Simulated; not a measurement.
# K2SiF6, PBE: a self-consistent calculation at fixed positions

Program: an electronic-structure code (development build), plane waves with its own PAW datasets. The cell is disordered. It was generated, and needn't be a real material.

## Input

Lengths are in Å, energies in eV and positions fractional. Keys for the starting density, mixing and convergence are left out.

```yaml
crystal:
  lattice:
    - [5.617128, 0.350599, 0.103697]
    - [0.3762, 4.559013, -0.130676]
    - [-0.397889, -0.069526, 5.436312]
  atoms:
    - { symbol: K, position: [0.87777, 0.516224, 0.128071] }
    - { symbol: K, position: [0.540472, 0.90598, 0.623486] }
    - { symbol: Si, position: [0.022534, 0.124232, 0.698564] }
    - { symbol: F, position: [0.258032, 0.880934, 0.207999] }
    - { symbol: F, position: [0.359374, 0.512301, 0.14796] }
    - { symbol: F, position: [0.991006, 0.005383, 0.339377] }
    - { symbol: F, position: [0.348649, 0.152897, 0.041435] }
    - { symbol: F, position: [0.19547, 0.631216, 0.800136] }
    - { symbol: F, position: [0.632543, 0.06215, 0.17217] }
kpoints:
  mp_grid: { grid: [3, 4, 4], shift: [0.5, 0.5, 0.5] }
magnetization:
  spin_polarized: false
scf:
  occupations: { method: fermi_dirac }
  lower_state_search: "off"
hamiltonian:
  pseudopotentials: { kind: paw }
  xc: pbe
basis:
  ecutwfc: 420
```

## Result

- Free energy: -8550.4752 eV per cell, -950.0528 eV per atom (its zero depends on the PAW datasets)
- Energy extrapolated to zero smearing: -8550.4391 eV per cell
- Valence electrons: 64
- k-points at the start of the run: 24
- Spin: not polarised

Electrons near each atom are the smooth valence density's integral over a sphere (radii in Å: K 1.40, Si 1.40, F 0.96). The spheres may overlap, only waves up to 11 Å⁻¹ are summed, and the values aren't ionic charges.

| Atom | Electrons |
|---|---|
| K 1 | 7.88 |
| K 2 | 7.87 |
| Si 3 | 2.75 |
| F 4 | 6.63 |
| F 5 | 6.56 |
| F 6 | 6.66 |
| F 7 | 6.60 |
| F 8 | 6.60 |
| F 9 | 6.66 |

Long-wave Fourier components of the smooth valence density, as its integral over the cell times exp(-iG·r), in electrons:

| h k l | d, Å | Re | Im |
|---|---|---|---|
| 1 0 0 | 5.564 | -3.25 | -11.3 |
| 0 0 1 | 5.439 | 12.7 | -16.1 |
| 0 1 0 | 4.525 | 10.2 | 4.56 |
| 1 0 -1 | 3.988 | -4.74 | -5.94 |
| 1 0 1 | 3.797 | -2.11 | -7.86 |
| 1 1 0 | 3.782 | -0.63 | 4.17 |
| 0 1 -1 | 3.549 | -4.55 | 0.96 |
| 0 1 1 | 3.413 | -12.6 | -9.93 |
| 1 -1 0 | 3.291 | -10.1 | 1.51 |
| 1 1 -1 | 3.207 | -3.66 | 10.0 |
| 1 1 1 | 3.013 | -5.81 | -1.08 |
| 1 -1 -1 | 2.816 | 2.40 | -3.33 |
| 1 -1 1 | 2.815 | -10.6 | -10.5 |
| 2 0 0 | 2.782 | -2.35 | 4.69 |

This state isn't known to be the ground state.
